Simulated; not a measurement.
# Zn2Hg2, a composed functional: a self-consistent calculation at fixed positions

Program: an electronic-structure code (development build), plane waves with its own PAW datasets. The cell is a known structure type with other elements put in, at an estimated volume. It was generated, and needn't be a real material.

## Input

Lengths are in Å, energies in eV and positions fractional. Keys for the starting density, mixing and convergence are left out.

```yaml
crystal:
  lattice:
    - [4.582847, 0.0, 0.0]
    - [0.0, 4.582847, 0.0]
    - [0.0, 0.0, 3.74005]
  atoms:
    - { symbol: Zn, position: [0.0, 0.5, 0.5] }
    - { symbol: Zn, position: [0.5, 0.0, 0.5] }
    - { symbol: Hg, position: [0.0, 0.0, 0.0] }
    - { symbol: Hg, position: [0.5, 0.5, 0.0] }
kpoints:
  mp_grid: { grid: [3, 3, 3], shift: [0, 0, 0] }
magnetization:
  spin_polarized: false
scf:
  occupations: { method: fermi_dirac }
hamiltonian:
  pseudopotentials: { kind: paw }
  xc: { preset: r2scan0, exx: 0.133 }
basis:
  ecutwfc: 500
```

## Result

The hybrid ran on the mesh above. Its free energy and density were then corrected to a 4×4×5 mesh, by adding the change that an r2SCAN run showed between the two meshes.

- Free energy: -34301.5876 eV per cell, -8575.3969 eV per atom (its zero depends on the PAW datasets)
- Valence electrons: 64
- k-points at the start of the run: 6
- Spin: not polarised

Electrons near each atom are the smooth valence density's integral over a sphere (radii in Å: Zn 1.40, Hg 1.40). The spheres may overlap, only waves up to 11 Å⁻¹ are summed, and the values aren't ionic charges.

| Atom | Electrons |
|---|---|
| Zn 1 | 11.08 |
| Zn 2 | 11.08 |
| Hg 3 | 18.65 |
| Hg 4 | 18.65 |

Long-wave Fourier components of the smooth valence density, as its integral over the cell times exp(-iG·r), in electrons:

| h k l | d, Å | Re | Im |
|---|---|---|---|
| 0 0 1 | 3.740 | 10.5 | 0.00 |
| 1 1 0 | 3.241 | 9.09 | 0.00 |
| 1 -1 0 | 3.241 | 9.09 | 0.00 |
| 1 1 1 | 2.449 | 35.3 | 0.00 |
| 1 1 -1 | 2.449 | 35.3 | 0.00 |
| 1 -1 1 | 2.449 | 35.3 | 0.00 |
| 1 -1 -1 | 2.449 | 35.3 | 0.00 |
| 0 2 0 | 2.291 | 33.0 | 0.00 |
| 2 0 0 | 2.291 | 33.0 | 0.00 |
| 0 2 1 | 1.954 | 2.32 | 0.00 |
| 0 2 -1 | 1.954 | 2.32 | 0.00 |
| 2 0 1 | 1.954 | 2.32 | 0.00 |
| 2 0 -1 | 1.954 | 2.32 | 0.00 |
| 0 0 2 | 1.870 | 26.0 | 0.00 |

This state isn't known to be the ground state.
